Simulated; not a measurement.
# N4P2Li2, LDA: a self-consistent calculation at fixed positions

Program: an electronic-structure code (development build), plane waves with its own PAW datasets. The cell is strained, with displaced atoms. It was generated, and needn't be a real material.

## Input

Lengths are in Å, energies in eV and positions fractional. Keys for the starting density, mixing and convergence are left out.

```yaml
crystal:
  lattice:
    - [0.040863, 4.519375, -0.037248]
    - [4.592721, 0.040863, -0.012443]
    - [2.326471, 2.309095, -3.559896]
  atoms:
    - { symbol: "N", position: [0.377244, 0.269499, 0.777266] }
    - { symbol: "N", position: [0.697543, 0.134173, 0.237489] }
    - { symbol: "N", position: [0.889262, 0.927908, 0.775689] }
    - { symbol: "N", position: [0.042473, 0.638529, 0.207453] }
    - { symbol: P, position: [0.019021, 0.05289, 0.969467] }
    - { symbol: P, position: [0.782286, 0.246626, 0.476231] }
    - { symbol: Li, position: [0.4731, 0.50371, 0.070173] }
    - { symbol: Li, position: [0.227294, 0.723346, 0.505435] }
kpoints:
  mp_grid: { grid: [5, 5, 5], shift: [0.5, 0.5, 0.0] }
magnetization:
  spin_polarized: false
scf:
  occupations: { method: fermi_dirac }
  lower_state_search: "off"
hamiltonian:
  pseudopotentials: { kind: paw }
  xc: lda
basis:
  ecutwfc: 420
```

## Result

- Free energy: -3356.4373 eV per cell, -419.5547 eV per atom (its zero depends on the PAW datasets)
- Energy extrapolated to zero smearing: -3356.4373 eV per cell
- Valence electrons: 36
- k-points at the start of the run: 63
- Spin: not polarised

Electrons near each atom are the smooth valence density's integral over a sphere (radii in Å: N 1.02, P 1.39, Li 1.40). The spheres may overlap, only waves up to 11 Å⁻¹ are summed, and the values aren't ionic charges.

| Atom | Electrons |
|---|---|
| N 1 | 5.43 |
| N 2 | 5.34 |
| N 3 | 5.24 |
| N 4 | 5.31 |
| P 5 | 8.40 |
| P 6 | 7.12 |
| Li 7 | 3.57 |
| Li 8 | 3.24 |

Long-wave Fourier components of the smooth valence density, as the integral over the cell of the density times exp(-iG·r), in electrons:

| h k l | d, Å | Re | Im |
|---|---|---|---|
| 0 1 1 | 3.860 | 2.58 | 4.01 |
| 0 1 0 | 3.842 | 3.03 | -3.17 |
| 1 0 1 | 3.836 | 3.94 | -1.86 |
| 1 0 0 | 3.779 | 3.83 | 2.01 |
| 0 0 1 | 3.535 | 2.47 | -0.68 |
| 1 1 1 | 3.250 | -0.21 | -0.33 |
| 1 -1 0 | 3.192 | -0.02 | -0.89 |
| 1 1 2 | 2.411 | 4.87 | -9.85 |
| 1 -1 1 | 2.378 | 5.48 | 8.95 |
| 1 1 0 | 2.374 | 4.34 | 9.87 |
| 1 -1 -1 | 2.360 | 3.91 | -9.34 |
| 0 2 1 | 2.296 | -3.77 | -1.17 |
| 2 0 1 | 2.259 | -2.93 | 0.81 |
| 1 0 2 | 2.103 | -1.86 | -2.44 |

This state isn't known to be the ground state.
